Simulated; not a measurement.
# U3Ga3Ni3, PBE +U: a self-consistent calculation at fixed positions

Program: an electronic-structure code (development build), plane waves with its own PAW datasets. The cell matches entry 1527753 of the Crystallography Open Database, at 1.035 times its volume per atom.

## Input

Lengths are in Å, energies in eV and positions fractional. Keys for the starting density, mixing and convergence are left out.

```yaml
crystal:
  lattice:
    - [6.77929819, 0.0, 0.0]
    - [-3.3896491, 5.87104503, 0.0]
    - [0.0, 0.0, 4.05549976]
  atoms:
    - { symbol: U, position: [0.57754, 0.0, 0.5] }
    - { symbol: U, position: [0.42246, 0.42246, 0.5] }
    - { symbol: U, position: [0.0, 0.57754, 0.5] }
    - { symbol: Ga, position: [0.24041, 0.0, 0.0] }
    - { symbol: Ga, position: [0.75959, 0.75959, 0.0] }
    - { symbol: Ga, position: [0.0, 0.24041, 0.0] }
    - { symbol: Ni, position: [0.3333, 0.6667, 0.0] }
    - { symbol: Ni, position: [0.6667, 0.3333, 0.0] }
    - { symbol: Ni, position: [0.0, 0.0, 0.5] }
kpoints:
  mp_grid: { grid: [3, 3, 5], shift: [0.0, 0.0, 0.5] }
magnetization:
  spin_polarized: true
scf:
  occupations: { method: fermi_dirac }
hamiltonian:
  pseudopotentials: { kind: paw }
  xc: pbe
  hubbard:
    projectors: all-electron-ortho-atomic
    sites: [{ species: Ni, l: d, u_eff: 2.27 }]
basis:
  ecutwfc: 420
```

## Result

- Free energy: -71139.0411 eV per cell, -7904.3379 eV per atom (its zero depends on the PAW datasets)
- Energy extrapolated to zero smearing: -71138.7505 eV per cell
- Valence electrons: 135
- k-points at the start of the run: 12
- Spin: collinear
- Total spin moment of the cell: about 6.2 μB

Electrons near each atom are the smooth valence density's integral over a sphere (radii in Å: U 1.40, Ga 1.40, Ni 1.38). The spheres may overlap, only waves up to 11 Å⁻¹ are summed, and the values aren't ionic charges. The spin moments are the program's own, from other spheres that don't overlap.

| Atom | Electrons | Spin moment, μB |
|---|---|---|
| U 1 | 10.93 | 1.81 |
| U 2 | 10.93 | 1.81 |
| U 3 | 10.93 | 1.81 |
| Ga 4 | 12.23 | -0.02 |
| Ga 5 | 12.23 | -0.02 |
| Ga 6 | 12.23 | -0.02 |
| Ni 7 | 17.91 | -0.13 |
| Ni 8 | 17.91 | -0.13 |
| Ni 9 | 17.86 | -0.01 |

Long-wave Fourier components of the smooth valence density, as the integral over the cell of the density times exp(-iG·r), in electrons:

| h k l | d, Å | Re | Im |
|---|---|---|---|
| 0 1 0 | 5.871 | 4.82 | 0.00 |
| 1 0 0 | 5.871 | 4.82 | 0.00 |
| 1 -1 0 | 5.871 | 4.80 | 0.00 |
| 0 0 1 | 4.056 | 22.3 | 0.00 |
| 1 1 0 | 3.390 | 26.9 | -6.67 |
| 1 -2 0 | 3.390 | 26.9 | -6.67 |
| 2 -1 0 | 3.390 | 26.9 | 6.67 |
| 0 1 1 | 3.337 | -13.0 | 0.00 |
| 0 1 -1 | 3.337 | -13.0 | 0.00 |
| 1 0 1 | 3.337 | -13.0 | 0.00 |
| 1 0 -1 | 3.337 | -13.0 | 0.00 |
| 1 -1 1 | 3.337 | -13.0 | 0.00 |
| 1 -1 -1 | 3.337 | -13.0 | 0.00 |
| 0 2 0 | 2.936 | 2.20 | 0.00 |

This state isn't known to be the ground state. An open f shell has many self-consistent states, and a run often ends in a higher one.
